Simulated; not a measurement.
# Ca4C6Li2F2, PBE: a self-consistent calculation at fixed positions

Program: an electronic-structure code (development build), plane waves with its own PAW datasets. The cell is a known structure type with other elements put in, then strained and with its atoms displaced. It was generated, and needn't be a real material.

## Input

Lengths are in Å, energies in eV and positions fractional. Keys for the starting density, mixing and convergence are left out.

```yaml
crystal:
  lattice:
    - [6.811152, -0.046659, 0.082083]
    - [-0.046659, 6.892919, -0.198949]
    - [0.045131, -0.109387, 3.706384]
  atoms:
    - { symbol: Ca, position: [0.180576, 0.679428, 0.502151] }
    - { symbol: Ca, position: [0.31652, 0.191156, 0.505786] }
    - { symbol: Ca, position: [0.817544, 0.320411, 0.495638] }
    - { symbol: Ca, position: [0.690101, 0.816833, 0.50649] }
    - { symbol: C, position: [0.638309, 0.13904, 0.003367] }
    - { symbol: C, position: [0.863889, 0.635585, 0.991039] }
    - { symbol: C, position: [0.360829, 0.862645, 0.004751] }
    - { symbol: C, position: [0.136078, 0.361689, 0.99067] }
    - { symbol: C, position: [0.998792, 0.499375, 0.991901] }
    - { symbol: C, position: [0.499089, 0.003608, 0.999682] }
    - { symbol: Li, position: [0.00073, 0.997318, 0.005966] }
    - { symbol: Li, position: [0.494891, 0.50029, 0.994966] }
    - { symbol: F, position: [0.001949, 0.998752, 0.504538] }
    - { symbol: F, position: [0.498897, 0.495543, 0.504517] }
kpoints:
  mp_grid: { grid: [3, 3, 5], shift: [0.5, 0.5, 0.0] }
magnetization:
  spin_polarized: false
scf:
  occupations: { method: fermi_dirac }
  lower_state_search: "off"
hamiltonian:
  pseudopotentials: { kind: paw }
  xc: pbe
basis:
  ecutwfc: 420
```

## Result

- Free energy: -10806.5634 eV per cell, -771.8974 eV per atom (its zero depends on the PAW datasets)
- Energy extrapolated to zero smearing: -10806.5633 eV per cell
- Valence electrons: 84
- k-points at the start of the run: 23
- Spin: not polarised

Electrons near each atom are the smooth valence density's integral over a sphere (radii in Å: Ca 1.40, C 1.06, Li 1.40, F 0.96). The spheres may overlap, only waves up to 11 Å⁻¹ are summed, and the values aren't ionic charges.

| Atom | Electrons |
|---|---|
| Ca 1 | 8.58 |
| Ca 2 | 8.59 |
| Ca 3 | 8.58 |
| Ca 4 | 8.56 |
| C 5 | 4.18 |
| C 6 | 4.18 |
| C 7 | 4.11 |
| C 8 | 4.14 |
| C 9 | 4.71 |
| C 10 | 4.69 |
| Li 11 | 3.47 |
| Li 12 | 3.49 |
| F 13 | 6.74 |
| F 14 | 6.75 |

Long-wave Fourier components of the smooth valence density, as its integral over the cell times exp(-iG·r), in electrons:

| h k l | d, Å | Re | Im |
|---|---|---|---|
| 0 1 0 | 6.884 | -0.79 | -0.42 |
| 1 0 0 | 6.809 | 0.61 | -0.06 |
| 1 -1 0 | 4.872 | 0.67 | -0.44 |
| 1 1 0 | 4.811 | 0.03 | 1.00 |
| 0 0 1 | 3.701 | -16.6 | 1.10 |
| 0 2 0 | 3.442 | 2.05 | 0.82 |
| 2 0 0 | 3.405 | 1.91 | 0.38 |
| 0 1 -1 | 3.342 | 0.72 | 0.51 |
| 1 0 1 | 3.284 | -0.12 | -0.01 |
| 1 0 -1 | 3.220 | -0.47 | -0.15 |
| 0 1 1 | 3.183 | 0.27 | -0.17 |
| 1 -2 0 | 3.087 | 8.13 | 0.23 |
| 2 -1 0 | 3.067 | -7.76 | -0.11 |
| 1 2 0 | 3.056 | -7.75 | 0.05 |

This state isn't known to be the ground state.
